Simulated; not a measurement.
# SnPd, a composed functional: a self-consistent calculation at fixed positions

Program: an electronic-structure code (development build), plane waves with its own PAW datasets. The cell is a known structure type with other elements put in, then strained and with its atoms displaced. It was generated, and needn't be a real material.

## Input

Lengths are in Å, energies in eV and positions fractional. Keys for the starting density, mixing and convergence are left out.

```yaml
crystal:
  lattice:
    - [3.773248, -0.009527, 0.029455]
    - [-0.009527, 3.680751, 0.008369]
    - [0.029455, 0.008369, 3.726652]
  atoms:
    - { symbol: Sn, position: [0.494249, 0.493709, 0.492595] }
    - { symbol: Pd, position: [0.025807, 0.003468, 0.030394] }
kpoints:
  mp_grid: { grid: [3, 3, 3], shift: [0, 0, 0] }
magnetization:
  spin_polarized: false
scf:
  occupations: { method: fermi_dirac }
hamiltonian:
  pseudopotentials: { kind: paw }
  xc:
    exchange: pbe
    correlation: pbe
    exx: { coeff: 0.107, omega: 0.32 }
basis:
  ecutwfc: 420
```

## Result

The hybrid ran on the mesh above. Its free energy and density were then corrected to a 5×5×5 mesh, by adding the change that a PBE run showed between the two meshes.

- Free energy: -12999.7295 eV per cell, -6499.8647 eV per atom (its zero depends on the PAW datasets)
- Valence electrons: 32
- k-points at the start of the run: 14
- Spin: not polarised

Electrons near each atom are the smooth valence density's integral over a sphere (radii in Å: Sn 1.40, Pd 1.40). The spheres may overlap, only waves up to 11 Å⁻¹ are summed, and the values aren't ionic charges.

| Atom | Electrons |
|---|---|
| Sn 1 | 11.96 |
| Pd 2 | 17.00 |

Long-wave Fourier components of the smooth valence density, as its integral over the cell times exp(-iG·r), in electrons:

| h k l | d, Å | Re | Im |
|---|---|---|---|
| 1 0 0 | 3.773 | 3.82 | -2.55 |
| 0 0 1 | 3.726 | 3.74 | -3.02 |
| 0 1 0 | 3.681 | 3.97 | -0.67 |
| 1 0 1 | 2.672 | 17.1 | -3.08 |
| 1 -1 0 | 2.642 | 17.5 | -1.49 |
| 1 0 -1 | 2.631 | 17.5 | 0.23 |
| 1 1 0 | 2.628 | 17.3 | -1.38 |
| 0 1 1 | 2.625 | 17.3 | -1.60 |
| 0 1 -1 | 2.613 | 17.3 | 1.70 |
| 1 -1 1 | 2.163 | 2.06 | -2.94 |
| 1 1 1 | 2.162 | 1.97 | -3.74 |
| 1 -1 -1 | 2.147 | 2.48 | 0.70 |
| 1 1 -1 | 2.133 | 2.46 | -0.11 |
| 2 0 0 | 1.886 | 11.3 | -1.82 |

This state isn't known to be the ground state.
